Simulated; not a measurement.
# Se2ScRb, a composed functional: a self-consistent calculation at fixed positions

Program: an electronic-structure code (development build), plane waves with its own PAW datasets. The cell is a known structure type with other elements put in, at an estimated volume, with no exact symmetry. It was generated, and needn't be a real material.

## Input

Lengths are in Å, energies in eV and positions fractional. Keys for the starting density, mixing and convergence are left out.

```yaml
crystal:
  lattice:
    - [2.02927538, 3.54644469, -0.00689909]
    - [-2.03833371, 3.55167403, -0.00048158]
    - [-0.00896063, -2.37399427, 7.58098037]
  atoms:
    - { symbol: Se, position: [0.133366, 0.319257, 0.709539] }
    - { symbol: Se, position: [0.798123, 0.675992, 0.290519] }
    - { symbol: Sc, position: [0.547871, 0.525678, 0.501295] }
    - { symbol: Rb, position: [0.943291, 0.982707, 0.026479] }
kpoints:
  mp_grid: { grid: [5, 5, 3], shift: [0.0, 0.0, 0.0] }
magnetization:
  spin_polarized: false
scf:
  occupations: { method: methfessel_paxton, width: 0.0318 }
  lower_state_search: "off"
hamiltonian:
  pseudopotentials: { kind: paw }
  xc: { exchange: r2scan, correlation: pbe }
basis:
  ecutwfc: 500
```

## Result

- Free energy: -16380.0103 eV per cell, -4095.0026 eV per atom (its zero depends on the PAW datasets)
- Energy extrapolated to zero smearing: -16380.0103 eV per cell
- Valence electrons: 52
- k-points at the start of the run: 38
- Spin: not polarised

Electrons near each atom are the smooth valence density's integral over a sphere (radii in Å: Se 1.40, Sc 1.40, Rb 1.40). The spheres may overlap, only waves up to 11 Å⁻¹ are summed, and the values aren't ionic charges.

| Atom | Electrons |
|---|---|
| Se 1 | 15.18 |
| Se 2 | 15.22 |
| Sc 3 | 9.44 |
| Rb 4 | 7.54 |

Long-wave Fourier components of the smooth valence density, as its integral over the cell times exp(-iG·r), in electrons:

| h k l | d, Å | Re | Im |
|---|---|---|---|
| 0 0 1 | 7.579 | -9.71 | -1.19 |
| 0 0 2 | 3.789 | -9.53 | -1.85 |
| 1 1 -1 | 3.508 | 2.16 | 7.06 |
| 0 1 0 | 3.492 | -12.4 | 1.52 |
| 1 0 0 | 3.482 | 9.68 | 6.40 |
| 1 1 0 | 3.386 | -12.5 | -6.34 |
| 0 1 -1 | 3.372 | -6.60 | -0.01 |
| 1 0 -1 | 3.371 | -11.6 | -4.51 |
| 1 1 -2 | 3.013 | 27.9 | 4.86 |
| 0 1 1 | 3.003 | 31.9 | -0.96 |
| 1 0 1 | 2.991 | 25.2 | 2.26 |
| 1 1 1 | 2.795 | 4.82 | 5.39 |
| 1 0 -2 | 2.791 | -2.86 | 4.07 |
| 0 1 -2 | 2.788 | 14.7 | 2.71 |

This state isn't known to be the ground state.
